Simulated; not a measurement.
# Cs2Co2Cl6, r2SCAN: a self-consistent calculation at fixed positions

Program: an electronic-structure code (development build), plane waves with its own PAW datasets. The cell is disordered. It was generated, and needn't be a real material.

## Input

Lengths are in Å, energies in eV and positions fractional. Keys for the starting density, mixing and convergence are left out.

```yaml
crystal:
  lattice:
    - [7.892812, -0.105984, -0.402429]
    - [0.604881, 6.437891, -0.009668]
    - [0.554323, -0.204432, 5.971534]
  atoms:
    - { symbol: Cs, position: [0.273934, 0.65762, 0.29582] }
    - { symbol: Cs, position: [0.787112, 0.378739, 0.298903] }
    - { symbol: Co, position: [0.270122, 0.181813, 0.796059] }
    - { symbol: Co, position: [0.012852, 0.525862, 0.789866] }
    - { symbol: Cl, position: [0.609409, 0.925726, 0.475457] }
    - { symbol: Cl, position: [0.592034, 0.695708, 0.83123] }
    - { symbol: Cl, position: [0.680723, 0.155985, 0.799804] }
    - { symbol: Cl, position: [0.187971, 0.164607, 0.367532] }
    - { symbol: Cl, position: [0.015005, 0.977269, 0.976923] }
    - { symbol: Cl, position: [0.916399, 0.895426, 0.589635] }
kpoints:
  mp_grid: { grid: [3, 3, 3], shift: [0.0, 0.5, 0.5] }
magnetization:
  spin_polarized: false
scf:
  occupations: { method: fermi_dirac }
  lower_state_search: "off"
hamiltonian:
  pseudopotentials: { kind: paw }
  xc: r2scan
basis:
  ecutwfc: 500
```

## Result

- Free energy: -28134.2269 eV per cell, -2813.4227 eV per atom (its zero depends on the PAW datasets)
- Energy extrapolated to zero smearing: -28133.9442 eV per cell
- Valence electrons: 94
- k-points at the start of the run: 14
- Spin: not polarised

Electrons near each atom are the smooth valence density's integral over a sphere (radii in Å: Cs 1.40, Co 1.39, Cl 1.28). The spheres may overlap, only waves up to 11 Å⁻¹ are summed, and the values aren't ionic charges.

| Atom | Electrons |
|---|---|
| Cs 1 | 6.69 |
| Cs 2 | 6.68 |
| Co 3 | 15.71 |
| Co 4 | 15.75 |
| Cl 5 | 6.11 |
| Cl 6 | 6.11 |
| Cl 7 | 6.12 |
| Cl 8 | 6.15 |
| Cl 9 | 6.11 |
| Cl 10 | 6.12 |

Long-wave Fourier components of the smooth valence density, as its integral over the cell times exp(-iG·r), in electrons:

| h k l | d, Å | Re | Im |
|---|---|---|---|
| 1 0 0 | 7.871 | 15.8 | -7.27 |
| 0 1 0 | 6.442 | 3.09 | -7.91 |
| 0 0 1 | 5.993 | 0.18 | 26.9 |
| 1 1 0 | 5.197 | -20.1 | -2.10 |
| 1 0 1 | 4.873 | 7.32 | 4.03 |
| 1 -1 0 | 4.798 | 1.74 | -1.89 |
| 1 0 -1 | 4.669 | 0.62 | -12.4 |
| 0 1 -1 | 4.456 | -10.8 | -2.83 |
| 0 1 1 | 4.323 | 1.75 | -4.10 |
| 1 1 1 | 3.936 | -5.15 | -28.8 |
| 2 0 0 | 3.935 | -4.87 | -8.43 |
| 1 1 -1 | 3.917 | 6.73 | 23.5 |
| 1 -1 1 | 3.839 | 7.81 | -1.45 |
| 1 -1 -1 | 3.658 | -4.44 | -7.91 |

This state isn't known to be the ground state.
